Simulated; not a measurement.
# Rh2YSi2, r2SCAN: a self-consistent calculation at fixed positions

Program: an electronic-structure code (development build), plane waves with its own PAW datasets. The cell is a slab in vacuum. It was generated, and needn't be a real material.

## Input

Lengths are in Å, energies in eV and positions fractional. Keys for the starting density, mixing and convergence are left out.

```yaml
crystal:
  lattice:
    - [3.950703, 0.0, 0.0]
    - [1.967091, -5.278772, 0.0]
    - [0.0, 0.0, 11.96854]
  atoms:
    - { symbol: Rh, position: [0.623149, 0.708964, 0.228837] }
    - { symbol: Rh, position: [0.204911, 0.573811, 0.076175] }
    - { symbol: "Y", position: [0.914459, 0.149726, 0.1515] }
    - { symbol: Si, position: [0.239817, 0.501058, 0.270231] }
    - { symbol: Si, position: [0.614082, 0.794841, 0.039068] }
kpoints:
  mp_grid: { grid: [5, 4, 1], shift: [0.0, 0.0, 0.0] }
magnetization:
  spin_polarized: false
scf:
  occupations: { method: fermi_dirac }
  lower_state_search: "off"
hamiltonian:
  pseudopotentials: { kind: paw }
  xc: r2scan
basis:
  ecutwfc: 500
```

## Result

- Free energy: -17968.7532 eV per cell, -3593.7506 eV per atom (its zero depends on the PAW datasets)
- Energy extrapolated to zero smearing: -17968.6780 eV per cell
- Valence electrons: 53
- k-points at the start of the run: 11
- Spin: not polarised

Electrons near each atom are the smooth valence density's integral over a sphere (radii in Å: Rh 1.40, Y 1.40, Si 1.40). The spheres may overlap, only waves up to 11 Å⁻¹ are summed, and the values aren't ionic charges.

| Atom | Electrons |
|---|---|
| Rh 1 | 16.53 |
| Rh 2 | 16.49 |
| Y 3 | 8.75 |
| Si 4 | 3.59 |
| Si 5 | 3.60 |

Long-wave Fourier components of the smooth valence density, as its integral over the cell times exp(-iG·r), in electrons:

| h k l | d, Å | Re | Im |
|---|---|---|---|
| 0 0 1 | 11.969 | 25.9 | -36.8 |
| 0 0 2 | 5.984 | -8.95 | -25.1 |
| 0 1 0 | 5.279 | -13.8 | 16.5 |
| 0 1 1 | 4.830 | 3.87 | 14.0 |
| 0 1 -1 | 4.830 | -19.9 | -1.86 |
| 0 0 3 | 3.990 | -8.01 | -2.42 |
| 0 1 2 | 3.959 | 1.46 | 0.56 |
| 0 1 -2 | 3.959 | -6.13 | -11.1 |
| 1 0 0 | 3.702 | -1.16 | -0.58 |
| 1 1 0 | 3.698 | 0.39 | -0.30 |
| 1 0 1 | 3.537 | 8.01 | -3.23 |
| 1 0 -1 | 3.537 | -0.53 | -9.19 |
| 1 1 1 | 3.533 | -2.47 | 7.60 |
| 1 1 -1 | 3.533 | 8.66 | 6.02 |

This state isn't known to be the ground state.
